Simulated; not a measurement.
# MnLa3, PBE: a self-consistent calculation at fixed positions

Program: an electronic-structure code (development build), plane waves with its own PAW datasets. The cell is a known structure type with other elements put in, then strained and with its atoms displaced. It was generated, and needn't be a real material.

## Input

Lengths are in Å, energies in eV and positions fractional. Keys for the starting density, mixing and convergence are left out.

```yaml
crystal:
  lattice:
    - [4.943034, -0.010829, -0.084249]
    - [-0.010829, 4.855414, 0.009408]
    - [-0.084249, 0.009408, 4.904275]
  atoms:
    - { symbol: Mn, position: [0.991358, 0.991369, 0.994085] }
    - { symbol: La, position: [0.001033, 0.507581, 0.497965] }
    - { symbol: La, position: [0.499109, 0.005937, 0.517835] }
    - { symbol: La, position: [0.499091, 0.504286, 0.978087] }
kpoints:
  mp_grid: { grid: [4, 4, 4], shift: [0.5, 0.0, 0.0] }
magnetization:
  spin_polarized: false
scf:
  occupations: { method: fermi_dirac }
  lower_state_search: "off"
hamiltonian:
  pseudopotentials: { kind: paw }
  xc: pbe
basis:
  ecutwfc: 420
```

## Result

- Free energy: -22646.8628 eV per cell, -5661.7157 eV per atom (its zero depends on the PAW datasets)
- Energy extrapolated to zero smearing: -22646.7305 eV per cell
- Valence electrons: 48
- k-points at the start of the run: 32
- Spin: not polarised

Electrons near each atom are the smooth valence density's integral over a sphere (radii in Å: Mn 1.40, La 1.40). The spheres may overlap, only waves up to 11 Å⁻¹ are summed, and the values aren't ionic charges.

| Atom | Electrons |
|---|---|
| Mn 1 | 14.06 |
| La 2 | 8.33 |
| La 3 | 8.34 |
| La 4 | 8.34 |

Long-wave Fourier components of the smooth valence density, as its integral over the cell times exp(-iG·r), in electrons:

| h k l | d, Å | Re | Im |
|---|---|---|---|
| 1 0 0 | 4.941 | 5.67 | 0.58 |
| 0 0 1 | 4.902 | 5.69 | 2.22 |
| 0 1 0 | 4.855 | 5.72 | 0.99 |
| 1 0 -1 | 3.541 | 6.31 | 1.57 |
| 1 -1 0 | 3.471 | 6.34 | -0.25 |
| 0 1 1 | 3.456 | 6.38 | 1.06 |
| 1 1 0 | 3.456 | 6.28 | 1.55 |
| 0 1 -1 | 3.443 | 6.42 | 0.33 |
| 1 0 1 | 3.422 | 6.34 | -0.21 |
| 1 -1 -1 | 2.869 | 20.9 | -0.11 |
| 1 1 -1 | 2.853 | 20.7 | 0.18 |
| 1 -1 1 | 2.797 | 20.2 | 0.92 |
| 1 1 1 | 2.796 | 20.1 | 1.22 |
| 2 0 0 | 2.470 | 17.0 | 1.01 |

This state isn't known to be the ground state.
